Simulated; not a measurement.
# Ni2B2, ωPBEh: a self-consistent calculation at fixed positions

Program: an electronic-structure code (development build), plane waves with its own PAW datasets. The cell matches entry 9008947 of the Crystallography Open Database, at 0.991 times its volume per atom.

## Input

Lengths are in Å, energies in eV and positions fractional. Keys for the starting density, mixing and convergence are left out.

```yaml
crystal:
  lattice:
    - [2.916043, 0.0, 0.0]
    - [1.458022, -3.686676, 0.0]
    - [0.0, 0.0, -2.956918]
  atoms:
    - { symbol: Ni, position: [0.146, 0.708, 0.75] }
    - { symbol: Ni, position: [0.854, 0.292, 0.25] }
    - { symbol: B, position: [0.44, 0.12, 0.75] }
    - { symbol: B, position: [0.56, 0.88, 0.25] }
kpoints:
  mp_grid: { grid: [5, 3, 4], shift: [0, 0, 0] }
magnetization:
  spin_polarized: false
scf:
  occupations: { method: fermi_dirac }
hamiltonian:
  pseudopotentials: { kind: paw }
  xc: wpbeh
basis:
  ecutwfc: 420
```

## Result

The hybrid ran on the mesh above. Its free energy and density were then corrected to a 7×5×6 mesh, by adding the change that a PBE run showed between the two meshes.

- Free energy: -11989.4265 eV per cell, -2997.3566 eV per atom (its zero depends on the PAW datasets)
- Valence electrons: 42
- k-points at the start of the run: 24
- Spin: not polarised

Electrons near each atom are the smooth valence density's integral over a sphere (radii in Å: Ni 1.38, B 1.15). The spheres may overlap, only waves up to 11 Å⁻¹ are summed, and the values aren't ionic charges.

| Atom | Electrons |
|---|---|
| Ni 1 | 18.46 |
| Ni 2 | 18.46 |
| B 3 | 3.40 |
| B 4 | 3.40 |

Long-wave Fourier components of the smooth valence density, as its integral over the cell times exp(-iG·r), in electrons:

| h k l | d, Å | Re | Im |
|---|---|---|---|
| 0 1 0 | 3.687 | -5.15 | 0.00 |
| 1 0 0 | 2.712 | 13.6 | 0.00 |
| 1 1 0 | 2.712 | 13.6 | 0.00 |
| 0 1 1 | 2.307 | -21.6 | 0.00 |
| 0 1 -1 | 2.307 | 21.6 | 0.00 |
| 1 0 1 | 1.998 | 17.0 | 0.00 |
| 1 0 -1 | 1.998 | -17.0 | 0.00 |
| 1 1 1 | 1.998 | -17.0 | 0.00 |
| 1 1 -1 | 1.998 | 17.0 | 0.00 |
| 1 2 0 | 1.879 | -18.8 | 0.00 |
| 1 -1 0 | 1.879 | -18.8 | 0.00 |
| 0 2 0 | 1.843 | -16.7 | 0.00 |
| 1 2 1 | 1.586 | -6.53 | 0.00 |
| 1 2 -1 | 1.586 | 6.53 | 0.00 |

This state isn't known to be the ground state.
